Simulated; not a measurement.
# Cu5Al5, r2SCAN: a self-consistent calculation at fixed positions

Program: an electronic-structure code (development build), plane waves with its own PAW datasets. The cell is disordered. It was generated, and needn't be a real material.

## Input

Lengths are in Å, energies in eV and positions fractional. Keys for the starting density, mixing and convergence are left out.

```yaml
crystal:
  lattice:
    - [5.212479, 0.058742, -0.99995]
    - [-1.236096, 5.743678, -0.385866]
    - [-0.405392, -0.303503, 5.360578]
  atoms:
    - { symbol: Cu, position: [0.250948, 0.035356, 0.679793] }
    - { symbol: Cu, position: [0.755558, 0.819235, 0.607429] }
    - { symbol: Cu, position: [0.157523, 0.659714, 0.335516] }
    - { symbol: Cu, position: [0.534377, 0.46362, 0.786388] }
    - { symbol: Cu, position: [0.0837, 0.565197, 0.82062] }
    - { symbol: Al, position: [0.777101, 0.152522, 0.9588] }
    - { symbol: Al, position: [0.220178, 0.041499, 0.144415] }
    - { symbol: Al, position: [0.562746, 0.812434, 0.121195] }
    - { symbol: Al, position: [0.517386, 0.436442, 0.298843] }
    - { symbol: Al, position: [0.857483, 0.202719, 0.43724] }
kpoints:
  mp_grid: { grid: [4, 3, 4], shift: [0.0, 0.5, 0.5] }
magnetization:
  spin_polarized: false
scf:
  occupations: { method: fermi_dirac }
  lower_state_search: "off"
hamiltonian:
  pseudopotentials: { kind: paw }
  xc: r2scan
basis:
  ecutwfc: 500
```

## Result

- Free energy: -35855.3639 eV per cell, -3585.5364 eV per atom (its zero depends on the PAW datasets)
- Energy extrapolated to zero smearing: -35855.3082 eV per cell
- Valence electrons: 110
- k-points at the start of the run: 24
- Spin: not polarised

Electrons near each atom are the smooth valence density's integral over a sphere (radii in Å: Cu 1.40, Al 1.40). The spheres may overlap, only waves up to 11 Å⁻¹ are summed, and the values aren't ionic charges.

| Atom | Electrons |
|---|---|
| Cu 1 | 18.48 |
| Cu 2 | 18.63 |
| Cu 3 | 18.40 |
| Cu 4 | 18.57 |
| Cu 5 | 18.39 |
| Al 6 | 2.26 |
| Al 7 | 2.24 |
| Al 8 | 2.34 |
| Al 9 | 2.27 |
| Al 10 | 2.22 |

Long-wave Fourier components of the smooth valence density, as its integral over the cell times exp(-iG·r), in electrons:

| h k l | d, Å | Re | Im |
|---|---|---|---|
| 0 1 0 | 5.713 | -15.5 | 26.9 |
| 0 0 1 | 5.129 | -16.4 | 39.3 |
| 1 0 0 | 4.998 | 6.35 | -17.1 |
| 1 -1 0 | 4.252 | 0.80 | -13.6 |
| 1 0 -1 | 4.240 | 0.20 | 6.95 |
| 0 1 -1 | 4.163 | -19.4 | -11.3 |
| 0 1 1 | 3.544 | -12.4 | -16.6 |
| 1 -1 -1 | 3.495 | -22.6 | -22.7 |
| 1 1 0 | 3.409 | -3.01 | 17.5 |
| 1 1 -1 | 3.322 | -1.04 | 9.50 |
| 1 0 1 | 3.154 | -5.77 | -9.96 |
| 1 -1 1 | 3.089 | 5.95 | 24.4 |
| 0 2 0 | 2.857 | 20.1 | -12.5 |
| 1 -2 0 | 2.754 | 25.9 | 2.71 |

This state isn't known to be the ground state.
